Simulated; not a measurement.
# Mg6Pt2, RPBE: a self-consistent calculation at fixed positions

Program: an electronic-structure code (development build), plane waves with its own PAW datasets. The cell is disordered. It was generated, and needn't be a real material.

## Input

Lengths are in Å, energies in eV and positions fractional. Keys for the starting density, mixing and convergence are left out.

```yaml
crystal:
  lattice:
    - [6.255304, 0.248987, -0.634556]
    - [-0.332085, 5.528843, -0.183611]
    - [-0.748698, -0.429969, 4.860547]
  atoms:
    - { symbol: Mg, position: [0.765657, 0.190038, 0.506513] }
    - { symbol: Mg, position: [0.927426, 0.096003, 0.043439] }
    - { symbol: Pt, position: [0.114828, 0.886591, 0.590276] }
    - { symbol: Pt, position: [0.68854, 0.658768, 0.394449] }
    - { symbol: Mg, position: [0.043041, 0.618269, 0.008515] }
    - { symbol: Mg, position: [0.363023, 0.998996, 0.194285] }
    - { symbol: Mg, position: [0.174273, 0.397452, 0.499098] }
    - { symbol: Mg, position: [0.540835, 0.333247, 0.916268] }
kpoints:
  mp_grid: { grid: [3, 3, 4], shift: [0.5, 0.5, 0.5] }
magnetization:
  spin_polarized: false
scf:
  occupations: { method: fermi_dirac, width: 0.1376 }
  lower_state_search: "off"
hamiltonian:
  pseudopotentials: { kind: paw }
  xc: rpbe
basis:
  ecutwfc: 420
```

## Result

- Free energy: -36633.4244 eV per cell, -4579.1780 eV per atom (its zero depends on the PAW datasets)
- Energy extrapolated to zero smearing: -36633.3263 eV per cell
- Valence electrons: 96
- k-points at the start of the run: 18
- Spin: not polarised

Electrons near each atom are the smooth valence density's integral over a sphere (radii in Å: Mg 1.40, Pt 1.40). The spheres may overlap, only waves up to 11 Å⁻¹ are summed, and the values aren't ionic charges.

| Atom | Electrons |
|---|---|
| Mg 1 | 9.15 |
| Mg 2 | 9.10 |
| Pt 3 | 16.88 |
| Pt 4 | 16.78 |
| Mg 5 | 8.95 |
| Mg 6 | 8.99 |
| Mg 7 | 9.03 |
| Mg 8 | 8.96 |

Long-wave Fourier components of the smooth valence density, as its integral over the cell times exp(-iG·r), in electrons:

| h k l | d, Å | Re | Im |
|---|---|---|---|
| 1 0 0 | 6.080 | 13.0 | 2.23 |
| 0 1 0 | 5.502 | 4.70 | 3.14 |
| 0 0 1 | 4.742 | -14.1 | -7.26 |
| 1 0 -1 | 4.315 | -9.62 | -9.90 |
| 1 -1 0 | 4.178 | 3.18 | -15.0 |
| 1 1 0 | 3.988 | 10.4 | -0.51 |
| 0 1 -1 | 3.823 | -4.56 | -8.03 |
| 1 1 -1 | 3.526 | 15.2 | -6.12 |
| 0 1 1 | 3.398 | 5.09 | -8.92 |
| 1 0 1 | 3.345 | 2.84 | 4.37 |
| 1 -1 -1 | 3.278 | -12.9 | -2.53 |
| 2 0 0 | 3.040 | -1.98 | -17.6 |
| 1 -1 1 | 3.008 | -3.21 | -5.96 |
| 2 0 -1 | 2.923 | 20.2 | 12.3 |

This state isn't known to be the ground state.
